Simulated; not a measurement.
# TmRh2Ge2, PBE +U: a self-consistent calculation at fixed positions

Program: an electronic-structure code (development build), plane waves with its own PAW datasets. The cell is strained, with displaced atoms. It was generated, and needn't be a real material.

## Input

Lengths are in Å, energies in eV and positions fractional. Keys for the starting density, mixing and convergence are left out.

```yaml
crystal:
  lattice:
    - [-0.029732, 4.044075, 0.023228]
    - [4.069526, -0.029732, 0.011102]
    - [2.006059, 1.978219, -5.156306]
  atoms:
    - { symbol: Tm, position: [0.005954, 0.013255, 0.953391], spin: 2.0 }
    - { symbol: Rh, position: [0.747863, 0.243607, 0.496804], spin: 1.0 }
    - { symbol: Rh, position: [0.300214, 0.724661, 0.495432], spin: 1.0 }
    - { symbol: Ge, position: [0.388807, 0.424468, 0.282238], spin: 0.0 }
    - { symbol: Ge, position: [0.628047, 0.684446, 0.726632], spin: 0.0 }
kpoints:
  mp_grid: { grid: [5, 5, 4], shift: [0.0, 0.5, 0.0] }
magnetization:
  spin_polarized: true
scf:
  occupations: { method: fermi_dirac }
hamiltonian:
  pseudopotentials: { kind: paw }
  xc: pbe
  hubbard:
    projectors: all-electron-ortho-atomic
    sites: [{ species: Tm, l: f, u_eff: 3.81 }]
basis:
  ecutwfc: 420
```

## Result

- Free energy: -34307.5376 eV per cell, -6861.5075 eV per atom (its zero depends on the PAW datasets)
- Energy extrapolated to zero smearing: -34307.4959 eV per cell
- Valence electrons: 85
- k-points at the start of the run: 51
- Spin: collinear
- Total spin moment of the cell: about 1.1 μB

Electrons near each atom are the smooth valence density's integral over a sphere (radii in Å: Tm 1.40, Rh 1.40, Ge 1.40). The spheres may overlap, only waves up to 11 Å⁻¹ are summed, and the values aren't ionic charges. The spin moments are the program's own, from other spheres that don't overlap.

| Atom | Electrons | Spin moment, μB |
|---|---|---|
| Tm 1 | 20.91 | 1.12 |
| Rh 2 | 16.86 | 0.00 |
| Rh 3 | 17.11 | 0.00 |
| Ge 4 | 14.19 | 0.00 |
| Ge 5 | 13.83 | 0.00 |

Eigenvalues of the Hubbard occupation matrices (spin up; spin down):

- Tm 1 4f: 0.99 0.99 0.99 0.99 1.00 1.00 1.00; 0.00 0.92 0.97 0.98 0.99 0.99 0.99

Long-wave Fourier components of the smooth valence density, as its integral over the cell times exp(-iG·r), in electrons:

| h k l | d, Å | Re | Im |
|---|---|---|---|
| 0 0 1 | 5.173 | -14.1 | 5.14 |
| 0 1 0 | 3.794 | 2.18 | 3.39 |
| 1 0 0 | 3.781 | -2.23 | 0.82 |
| 0 1 1 | 3.780 | 6.85 | 8.61 |
| 1 0 1 | 3.752 | 9.35 | 4.94 |
| 1 -1 0 | 2.890 | 13.9 | 11.2 |
| 1 1 1 | 2.847 | 11.5 | -4.47 |
| 1 0 -1 | 2.639 | 31.3 | -5.64 |
| 0 1 -1 | 2.638 | 28.9 | -9.92 |
| 0 1 2 | 2.624 | 26.1 | 0.66 |
| 1 0 2 | 2.609 | 25.7 | 6.09 |
| 0 0 2 | 2.587 | 13.9 | 9.82 |
| 1 -1 -1 | 2.527 | 29.0 | -8.95 |
| 1 -1 1 | 2.518 | 26.6 | -0.40 |

This state isn't known to be the ground state. An open f shell has many self-consistent states, and a run often ends in a higher one.
